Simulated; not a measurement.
# Ca2O10RbTa3, LDA: a self-consistent calculation at fixed positions

Program: an electronic-structure code (development build), plane waves with its own PAW datasets. The cell is strained, with displaced atoms. It was generated, and needn't be a real material.

## Input

Lengths are in Å, energies in eV and positions fractional. Keys for the starting density, mixing and convergence are left out.

```yaml
crystal:
  lattice:
    - [4.00902, 0.045686, -0.06846]
    - [0.045686, 3.879066, -0.08437]
    - [-0.267004, -0.329055, 15.804375]
  atoms:
    - { symbol: Ca, position: [0.496524, 0.495191, 0.14646] }
    - { symbol: Ca, position: [0.50521, 0.506408, 0.856658] }
    - { symbol: O, position: [0.980189, 0.987719, 0.402898] }
    - { symbol: O, position: [0.010941, 0.006353, 0.597744] }
    - { symbol: O, position: [0.002217, 0.514742, 0.263539] }
    - { symbol: O, position: [0.486521, 0.995092, 0.265013] }
    - { symbol: O, position: [0.009549, 0.509468, 0.736436] }
    - { symbol: O, position: [0.509874, 0.996147, 0.736412] }
    - { symbol: O, position: [0.996621, 0.506841, 0.996073] }
    - { symbol: O, position: [0.498564, 0.992693, 0.000526] }
    - { symbol: O, position: [0.991096, 0.993056, 0.120032] }
    - { symbol: O, position: [0.000375, 0.017677, 0.878307] }
    - { symbol: Rb, position: [0.496058, 0.507442, 0.504542] }
    - { symbol: Ta, position: [0.985677, 0.990267, 0.999635] }
    - { symbol: Ta, position: [0.991633, 0.997339, 0.281606] }
    - { symbol: Ta, position: [0.003188, 0.009781, 0.718399] }
kpoints:
  mp_grid: { grid: [5, 5, 2], shift: [0.5, 0.5, 0.0] }
magnetization:
  spin_polarized: false
scf:
  occupations: { method: fermi_dirac, width: 0.0888 }
  lower_state_search: "off"
hamiltonian:
  pseudopotentials: { kind: paw }
  xc: lda
basis:
  ecutwfc: 420
```

## Result

- Free energy: -41335.6370 eV per cell, -2583.4773 eV per atom (its zero depends on the PAW datasets)
- Energy extrapolated to zero smearing: -41335.6370 eV per cell
- Valence electrons: 128
- k-points at the start of the run: 26
- Spin: not polarised

Electrons near each atom are the smooth valence density's integral over a sphere (radii in Å: Ca 1.40, O 0.95, Rb 1.40, Ta 1.40). The spheres may overlap, only waves up to 11 Å⁻¹ are summed, and the values aren't ionic charges.

| Atom | Electrons |
|---|---|
| Ca 1 | 8.29 |
| Ca 2 | 8.29 |
| O 3 | 5.54 |
| O 4 | 5.56 |
| O 5 | 5.78 |
| O 6 | 5.71 |
| O 7 | 5.77 |
| O 8 | 5.71 |
| O 9 | 5.81 |
| O 10 | 5.74 |
| O 11 | 5.69 |
| O 12 | 5.68 |
| Rb 13 | 7.42 |
| Ta 14 | 12.31 |
| Ta 15 | 11.82 |
| Ta 16 | 11.79 |

Long-wave Fourier components of the smooth valence density, as its integral over the cell times exp(-iG·r), in electrons:

| h k l | d, Å | Re | Im |
|---|---|---|---|
| 0 0 1 | 15.787 | 19.4 | 0.37 |
| 0 0 2 | 7.893 | -12.9 | 0.05 |
| 0 0 3 | 5.262 | 12.6 | 1.25 |
| 1 0 0 | 4.006 | 26.6 | 1.10 |
| 0 0 4 | 3.947 | 24.8 | 0.04 |
| 1 0 -1 | 3.915 | 0.79 | 0.80 |
| 0 1 0 | 3.876 | 26.2 | 1.85 |
| 1 0 1 | 3.853 | 1.86 | 1.10 |
| 0 1 -1 | 3.801 | -0.20 | 0.51 |
| 0 1 1 | 3.728 | 2.44 | 0.14 |
| 1 0 -2 | 3.622 | -3.42 | 0.56 |
| 0 1 -2 | 3.538 | -3.86 | 0.46 |
| 1 0 2 | 3.526 | -5.46 | 1.39 |
| 0 1 2 | 3.423 | -4.60 | 0.49 |

This state isn't known to be the ground state.
